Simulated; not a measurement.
# Sn2Pd4Tb2, PBE: a self-consistent calculation at fixed positions

Program: an electronic-structure code (development build), plane waves with its own PAW datasets. The cell is a crystal's, with a point defect. It was generated, and needn't be a real material.

## Input

Lengths are in Å, energies in eV and positions fractional. Keys for the starting density, mixing and convergence are left out.

```yaml
crystal:
  lattice:
    - [-3.443538, 0.035943, 3.441659]
    - [3.450175, -0.083621, 3.448297]
    - [-0.119565, 6.791086, -0.047678]
  atoms:
    - { symbol: Sn, position: [0.987709, 0.040725, 0.982768] }
    - { symbol: Pd, position: [0.508629, 0.479007, 0.493471] }
    - { symbol: Pd, position: [0.984292, 0.524371, 0.282462] }
    - { symbol: Pd, position: [0.466599, 0.004982, 0.748013] }
    - { symbol: Pd, position: [0.996668, 0.517195, 0.74599] }
    - { symbol: Sn, position: [0.531882, 0.984916, 0.247298] }
    - { symbol: Tb, position: [0.031599, 0.989223, 0.502794] }
    - { symbol: Tb, position: [0.512701, 0.504865, 0.982927] }
kpoints:
  mp_grid: { grid: [4, 4, 3], shift: [0.0, 0.0, 0.0] }
magnetization:
  spin_polarized: false
scf:
  occupations: { method: fermi_dirac, width: 0.0533 }
  lower_state_search: "off"
hamiltonian:
  pseudopotentials: { kind: paw }
  xc: pbe
basis:
  ecutwfc: 420
```

## Result

- Free energy: -59820.7530 eV per cell, -7477.5941 eV per atom (its zero depends on the PAW datasets)
- Energy extrapolated to zero smearing: -59820.4054 eV per cell
- Valence electrons: 138
- k-points at the start of the run: 26
- Spin: not polarised

Electrons near each atom are the smooth valence density's integral over a sphere (radii in Å: Sn 1.40, Pd 1.40, Tb 1.40). The spheres may overlap, only waves up to 11 Å⁻¹ are summed, and the values aren't ionic charges.

| Atom | Electrons |
|---|---|
| Sn 1 | 12.29 |
| Pd 2 | 17.17 |
| Pd 3 | 17.26 |
| Pd 4 | 17.30 |
| Pd 5 | 17.26 |
| Sn 6 | 12.38 |
| Tb 7 | 17.03 |
| Tb 8 | 16.97 |

Long-wave Fourier components of the smooth valence density, as its integral over the cell times exp(-iG·r), in electrons:

| h k l | d, Å | Re | Im |
|---|---|---|---|
| 0 0 1 | 6.787 | -8.04 | 7.20 |
| 0 1 0 | 4.876 | -8.26 | 1.24 |
| 1 0 0 | 4.868 | 0.21 | 0.72 |
| 0 1 -1 | 4.026 | -3.34 | -5.66 |
| 1 0 1 | 3.984 | -1.01 | 0.56 |
| 1 0 -1 | 3.928 | -12.6 | 6.74 |
| 0 1 1 | 3.897 | 0.91 | 2.38 |
| 1 -1 0 | 3.445 | -0.04 | -8.76 |
| 1 1 0 | 3.445 | -0.19 | -3.23 |
| 0 0 2 | 3.394 | 0.39 | 9.06 |
| 1 -1 1 | 3.116 | 2.75 | 5.97 |
| 1 1 -1 | 3.089 | -4.04 | -0.50 |
| 1 1 1 | 3.055 | 1.88 | -4.06 |
| 1 -1 -1 | 3.030 | -4.51 | 10.3 |

This state isn't known to be the ground state.
